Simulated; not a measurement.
# YbBiCd, PBE: a self-consistent calculation at fixed positions

Program: an electronic-structure code (development build), plane waves with its own PAW datasets. The cell is a known structure type with other elements put in, then strained and with its atoms displaced. It was generated, and needn't be a real material.

## Input

Lengths are in Å, energies in eV and positions fractional. Keys for the starting density, mixing and convergence are left out.

```yaml
crystal:
  lattice:
    - [-0.002712, 3.538348, 3.607431]
    - [3.585899, -0.028707, 3.633426]
    - [3.571546, 3.54999, -0.014354]
  atoms:
    - { symbol: Yb, position: [0.254116, 0.260852, 0.24407] }
    - { symbol: Bi, position: [0.499814, 0.495224, 0.512147] }
    - { symbol: Cd, position: [0.998, 0.975628, 0.014735] }
kpoints:
  mp_grid: { grid: [4, 4, 4], shift: [0.5, 0.5, 0.5] }
magnetization:
  spin_polarized: false
scf:
  occupations: { method: fermi_dirac }
  lower_state_search: "off"
hamiltonian:
  pseudopotentials: { kind: paw }
  xc: pbe
basis:
  ecutwfc: 420
```

## Result

- Free energy: -34446.8118 eV per cell, -11482.2706 eV per atom (its zero depends on the PAW datasets)
- Energy extrapolated to zero smearing: -34446.7422 eV per cell
- Valence electrons: 59
- k-points at the start of the run: 32
- Spin: not polarised

Electrons near each atom are the smooth valence density's integral over a sphere (radii in Å: Yb 1.40, Bi 1.40, Cd 1.40). The spheres may overlap, only waves up to 11 Å⁻¹ are summed, and the values aren't ionic charges.

| Atom | Electrons |
|---|---|
| Yb 1 | 22.09 |
| Bi 2 | 12.96 |
| Cd 3 | 18.72 |

Long-wave Fourier components of the smooth valence density, as its integral over the cell times exp(-iG·r), in electrons:

| h k l | d, Å | Re | Im |
|---|---|---|---|
| 0 1 0 | 4.170 | 3.96 | -17.0 |
| 0 0 1 | 4.148 | 6.16 | -19.8 |
| 1 0 0 | 4.130 | 4.98 | -18.9 |
| 1 1 1 | 4.126 | 6.54 | 20.7 |
| 1 1 0 | 3.627 | 6.26 | 4.49 |
| 0 1 1 | 3.580 | 6.26 | 1.02 |
| 1 0 1 | 3.558 | 6.17 | -2.10 |
| 0 1 -1 | 2.555 | 32.7 | 2.02 |
| 1 2 1 | 2.552 | 32.7 | 0.73 |
| 1 0 -1 | 2.544 | 32.9 | 0.81 |
| 1 -1 0 | 2.530 | 32.7 | -1.21 |
| 2 1 1 | 2.526 | 32.7 | -0.48 |
| 1 1 2 | 2.518 | 32.7 | -1.28 |
| 1 2 0 | 2.191 | 6.79 | 15.8 |

This state isn't known to be the ground state.
